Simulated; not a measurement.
# TlCs2F6Hg, r2SCAN: a self-consistent calculation at fixed positions

Program: an electronic-structure code (development build), plane waves with its own PAW datasets. The cell is a known structure type with other elements put in, then strained and with its atoms displaced. It was generated, and needn't be a real material.

## Input

Lengths are in Å, energies in eV and positions fractional. Keys for the starting density, mixing and convergence are left out.

```yaml
crystal:
  lattice:
    - [0.039126, 4.775303, 4.763485]
    - [4.726814, 0.056472, 4.746139]
    - [4.732449, 4.763592, 0.050837]
  atoms:
    - { symbol: Tl, position: [0.492428, 0.5044, 0.490794] }
    - { symbol: Cs, position: [0.239697, 0.252048, 0.250186] }
    - { symbol: Cs, position: [0.750416, 0.743475, 0.757179] }
    - { symbol: F, position: [0.770891, 0.237408, 0.226668] }
    - { symbol: F, position: [0.225289, 0.766706, 0.23355] }
    - { symbol: F, position: [0.238401, 0.765275, 0.769907] }
    - { symbol: F, position: [0.773509, 0.228462, 0.759884] }
    - { symbol: F, position: [0.230353, 0.226335, 0.776243] }
    - { symbol: F, position: [0.785566, 0.766824, 0.224255] }
    - { symbol: Hg, position: [0.002552, 0.003818, 0.997307] }
kpoints:
  mp_grid: { grid: [4, 4, 4], shift: [0.5, 0.5, 0.0] }
magnetization:
  spin_polarized: false
scf:
  occupations: { method: gaussian, width: 0.047 }
  lower_state_search: "off"
hamiltonian:
  pseudopotentials: { kind: paw }
  xc: r2scan
basis:
  ecutwfc: 500
```

## Result

- Free energy: -41521.5158 eV per cell, -4152.1516 eV per atom (its zero depends on the PAW datasets)
- Energy extrapolated to zero smearing: -41521.5145 eV per cell
- Valence electrons: 93
- k-points at the start of the run: 32
- Spin: not polarised

Electrons near each atom are the smooth valence density's integral over a sphere (radii in Å: Tl 1.40, Cs 1.40, F 0.96, Hg 1.40). The spheres may overlap, only waves up to 11 Å⁻¹ are summed, and the values aren't ionic charges.

| Atom | Electrons |
|---|---|
| Tl 1 | 11.05 |
| Cs 2 | 6.67 |
| Cs 3 | 6.67 |
| F 4 | 6.68 |
| F 5 | 6.68 |
| F 6 | 6.67 |
| F 7 | 6.67 |
| F 8 | 6.69 |
| F 9 | 6.68 |
| Hg 10 | 18.58 |

Long-wave Fourier components of the smooth valence density, as its integral over the cell times exp(-iG·r), in electrons:

| h k l | d, Å | Re | Im |
|---|---|---|---|
| 1 1 1 | 5.514 | 11.2 | -1.20 |
| 1 0 0 | 5.454 | 12.6 | -0.87 |
| 0 0 1 | 5.436 | 11.9 | -0.26 |
| 0 1 0 | 5.428 | 10.7 | -0.07 |
| 1 0 1 | 4.741 | 27.9 | -0.28 |
| 1 1 0 | 4.729 | 28.2 | -0.84 |
| 0 1 1 | 4.710 | 27.9 | 0.97 |
| 2 1 1 | 3.372 | 17.8 | 0.57 |
| 1 1 2 | 3.357 | 17.4 | 0.07 |
| 1 2 1 | 3.349 | 17.4 | 1.15 |
| 1 -1 0 | 3.326 | 17.2 | 0.34 |
| 1 0 -1 | 3.325 | 17.6 | 0.66 |
| 0 1 -1 | 3.324 | 17.3 | -1.36 |
| 2 1 2 | 2.877 | 5.54 | -1.90 |

This state isn't known to be the ground state.
